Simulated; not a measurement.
# F6NaTl2RhFe, PBE: a self-consistent calculation at fixed positions

Program: an electronic-structure code (development build), plane waves with its own PAW datasets. The cell is a crystal's, with a point defect. It was generated, and needn't be a real material.

## Input

Lengths are in Å, energies in eV and positions fractional. Keys for the starting density, mixing and convergence are left out.

```yaml
crystal:
  lattice:
    - [0.039273, 4.483083, 4.323013]
    - [4.300878, -0.066074, 4.42836]
    - [4.044915, 4.332467, 0.189889]
  atoms:
    - { symbol: F, position: [0.755062, 0.228265, 0.251075] }
    - { symbol: F, position: [0.260529, 0.763518, 0.231] }
    - { symbol: F, position: [0.222644, 0.766553, 0.762323] }
    - { symbol: F, position: [0.756928, 0.243264, 0.753187] }
    - { symbol: F, position: [0.237546, 0.213682, 0.781115] }
    - { symbol: F, position: [0.783155, 0.755148, 0.255423] }
    - { symbol: Na, position: [0.507231, 0.476802, 0.501089] }
    - { symbol: Tl, position: [0.241111, 0.232566, 0.278009] }
    - { symbol: Tl, position: [0.754791, 0.739583, 0.7691] }
    - { symbol: Rh, position: [0.025882, 0.96545, 0.031623] }
    - { symbol: Fe, position: [0.44047, 0.547798, 0.897328] }
kpoints:
  mp_grid: { grid: [4, 4, 4], shift: [0.5, 0.0, 0.0] }
magnetization:
  spin_polarized: false
scf:
  occupations: { method: fermi_dirac }
  lower_state_search: "off"
hamiltonian:
  pseudopotentials: { kind: paw }
  xc: pbe
basis:
  ecutwfc: 420
```

## Result

- Free energy: -40103.3180 eV per cell, -3645.7562 eV per atom (its zero depends on the PAW datasets)
- Energy extrapolated to zero smearing: -40103.1737 eV per cell
- Valence electrons: 110
- k-points at the start of the run: 32
- Spin: not polarised

Electrons near each atom are the smooth valence density's integral over a sphere (radii in Å: F 0.96, Na 1.40, Tl 1.40, Rh 1.40, Fe 1.40). The spheres may overlap, only waves up to 11 Å⁻¹ are summed, and the values aren't ionic charges.

| Atom | Electrons |
|---|---|
| F 1 | 6.70 |
| F 2 | 6.72 |
| F 3 | 6.89 |
| F 4 | 6.67 |
| F 5 | 6.70 |
| F 6 | 6.71 |
| Na 7 | 8.64 |
| Tl 8 | 11.29 |
| Tl 9 | 11.28 |
| Rh 10 | 16.70 |
| Fe 11 | 17.07 |

Long-wave Fourier components of the smooth valence density, as its integral over the cell times exp(-iG·r), in electrons:

| h k l | d, Å | Re | Im |
|---|---|---|---|
| 0 1 0 | 5.119 | -2.91 | 6.15 |
| 1 1 1 | 5.013 | 19.0 | 6.24 |
| 1 0 0 | 4.939 | -3.15 | -6.91 |
| 0 0 1 | 4.716 | 18.5 | 5.53 |
| 1 0 1 | 4.436 | 6.65 | -16.0 |
| 1 1 0 | 4.272 | 28.3 | 0.38 |
| 0 1 1 | 4.142 | 2.39 | -1.65 |
| 2 1 1 | 3.112 | 15.5 | -10.2 |
| 1 -1 0 | 3.108 | 29.4 | -1.03 |
| 1 2 1 | 3.085 | 10.5 | -3.11 |
| 0 1 -1 | 3.044 | 12.7 | 17.1 |
| 1 1 2 | 2.952 | 21.2 | 3.21 |
| 1 0 -1 | 2.874 | 8.68 | 2.34 |
| 1 -1 1 | 2.690 | 5.81 | 6.53 |

This state isn't known to be the ground state.
